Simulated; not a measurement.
# K2F6RhNa, PBE: a self-consistent calculation at fixed positions

Program: an electronic-structure code (development build), plane waves with its own PAW datasets. The cell is a slab in vacuum. It was generated, and needn't be a real material.

## Input

Lengths are in Å, energies in eV and positions fractional. Keys for the starting density, mixing and convergence are left out.

```yaml
crystal:
  lattice:
    - [5.853979, 0.0, 0.0]
    - [2.877869, -4.977237, 0.0]
    - [0.0, 0.0, 20.28560901]
  atoms:
    - { symbol: K, position: [0.28342, 0.329192, 0.40946602] }
    - { symbol: K, position: [0.916844, 0.004897, 0.54112667] }
    - { symbol: F, position: [0.837406, 0.23566, 0.41534893] }
    - { symbol: F, position: [0.460202, 0.456894, 0.53584311] }
    - { symbol: F, position: [0.472465, 0.975254, 0.54668226] }
    - { symbol: F, position: [0.795117, 0.798092, 0.41436887] }
    - { symbol: F, position: [0.271894, 0.794213, 0.41858657] }
    - { symbol: F, position: [0.019532, 0.485853, 0.53928668] }
    - { symbol: Rh, position: [0.280316, 0.355541, 0.59053398] }
    - { symbol: Na, position: [0.608871, 0.650792, 0.47866396] }
kpoints:
  mp_grid: { grid: [4, 4, 1], shift: [0.5, 0.0, 0.0] }
magnetization:
  spin_polarized: false
scf:
  occupations: { method: fermi_dirac }
hamiltonian:
  pseudopotentials: { kind: paw }
  xc: pbe
basis:
  ecutwfc: 420
```

## Result

- Free energy: -15812.5836 eV per cell, -1581.2584 eV per atom (its zero depends on the PAW datasets)
- Energy extrapolated to zero smearing: -15812.4145 eV per cell
- Valence electrons: 86
- k-points at the start of the run: 8
- Spin: not polarised

Electrons near each atom are the smooth valence density's integral over a sphere (radii in Å: K 1.40, F 0.96, Rh 1.40, Na 1.40). The spheres may overlap, only waves up to 11 Å⁻¹ are summed, and the values aren't ionic charges.

| Atom | Electrons |
|---|---|
| K 1 | 7.80 |
| K 2 | 7.82 |
| F 3 | 6.52 |
| F 4 | 6.77 |
| F 5 | 6.66 |
| F 6 | 6.56 |
| F 7 | 6.56 |
| F 8 | 6.87 |
| Rh 9 | 17.07 |
| Na 10 | 8.70 |

Long-wave Fourier components of the smooth valence density, as its integral over the cell times exp(-iG·r), in electrons:

| h k l | d, Å | Re | Im |
|---|---|---|---|
| 0 0 1 | 20.286 | -77.3 | -0.17 |
| 0 0 2 | 10.143 | 54.2 | -0.60 |
| 0 0 3 | 6.762 | -24.3 | 2.96 |
| 0 0 4 | 5.071 | -3.34 | -6.98 |
| 1 0 0 | 5.068 | -6.14 | -10.3 |
| 1 1 0 | 5.024 | -9.41 | 9.97 |
| 0 1 0 | 4.977 | -11.4 | -5.99 |
| 1 0 1 | 4.917 | 13.4 | 5.55 |
| 1 0 -1 | 4.917 | -1.38 | 10.2 |
| 1 1 1 | 4.877 | 1.56 | -13.4 |
| 1 1 -1 | 4.877 | 14.0 | -1.90 |
| 0 1 1 | 4.834 | 16.8 | 0.29 |
| 0 1 -1 | 4.834 | 3.43 | 7.92 |
| 1 0 2 | 4.533 | -17.9 | 2.19 |

This state isn't known to be the ground state.
